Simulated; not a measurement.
# Zr6Al2Fe, a composed functional: a self-consistent calculation at fixed positions

Program: an electronic-structure code (development build), plane waves with its own PAW datasets. The cell is strained, with displaced atoms. It was generated, and needn't be a real material.

## Input

Lengths are in Å, energies in eV and positions fractional. Keys for the starting density, mixing and convergence are left out.

```yaml
crystal:
  lattice:
    - [7.900395, -0.031587, -0.17591]
    - [-3.977553, 6.868488, 0.102858]
    - [-0.074628, 0.007301, 3.412742]
  atoms:
    - { symbol: Zr, position: [0.239972, 0.992725, 0.458303] }
    - { symbol: Zr, position: [0.766845, 0.756099, 0.510736] }
    - { symbol: Zr, position: [0.014184, 0.251311, 0.527348] }
    - { symbol: Al, position: [0.31253, 0.652769, 0.518577] }
    - { symbol: Al, position: [0.64074, 0.334761, 0.499963] }
    - { symbol: Fe, position: [0.015538, 0.010022, 0.98474] }
    - { symbol: Zr, position: [0.572541, 0.992998, 0.027301] }
    - { symbol: Zr, position: [0.419863, 0.411802, 0.001969] }
    - { symbol: Zr, position: [0.017508, 0.609856, 0.015751] }
kpoints:
  mp_grid: { grid: [3, 3, 5], shift: [0.0, 0.0, 0.0] }
magnetization:
  spin_polarized: false
scf:
  occupations: { method: fermi_dirac }
  lower_state_search: "off"
hamiltonian:
  pseudopotentials: { kind: paw }
  xc: { exchange: { rpw86: 0.61, rpbe: 0.39 }, correlation: pbe }
basis:
  ecutwfc: 420
```

## Result

- Free energy: -30852.7437 eV per cell, -3428.0826 eV per atom (its zero depends on the PAW datasets)
- Energy extrapolated to zero smearing: -30852.5625 eV per cell
- Valence electrons: 94
- k-points at the start of the run: 23
- Spin: not polarised

Electrons near each atom are the smooth valence density's integral over a sphere (radii in Å: Zr 1.40, Al 1.40, Fe 1.40). The spheres may overlap, only waves up to 11 Å⁻¹ are summed, and the values aren't ionic charges.

| Atom | Electrons |
|---|---|
| Zr 1 | 10.23 |
| Zr 2 | 10.08 |
| Zr 3 | 10.10 |
| Al 4 | 2.30 |
| Al 5 | 2.23 |
| Fe 6 | 16.15 |
| Zr 7 | 9.92 |
| Zr 8 | 10.05 |
| Zr 9 | 10.03 |

Long-wave Fourier components of the smooth valence density, as its integral over the cell times exp(-iG·r), in electrons:

| h k l | d, Å | Re | Im |
|---|---|---|---|
| 1 -1 0 | 6.864 | 16.9 | -2.72 |
| 0 1 0 | 6.853 | 16.6 | 1.03 |
| 1 0 0 | 6.818 | 16.5 | -4.36 |
| 1 -2 0 | 3.967 | -3.39 | 1.48 |
| 2 -1 0 | 3.947 | 0.89 | 0.33 |
| 1 1 0 | 3.941 | -0.89 | -0.47 |
| 2 -2 0 | 3.432 | 17.7 | -1.33 |
| 0 2 0 | 3.426 | 15.8 | -0.34 |
| 0 0 1 | 3.410 | 10.6 | -0.75 |
| 2 0 0 | 3.409 | 19.0 | -4.39 |
| 1 -1 -1 | 3.104 | 3.79 | -3.69 |
| 1 0 -1 | 3.095 | 1.93 | -4.11 |
| 0 1 1 | 3.058 | 3.49 | -1.11 |
| 0 1 -1 | 3.048 | 1.32 | 0.83 |

This state isn't known to be the ground state.
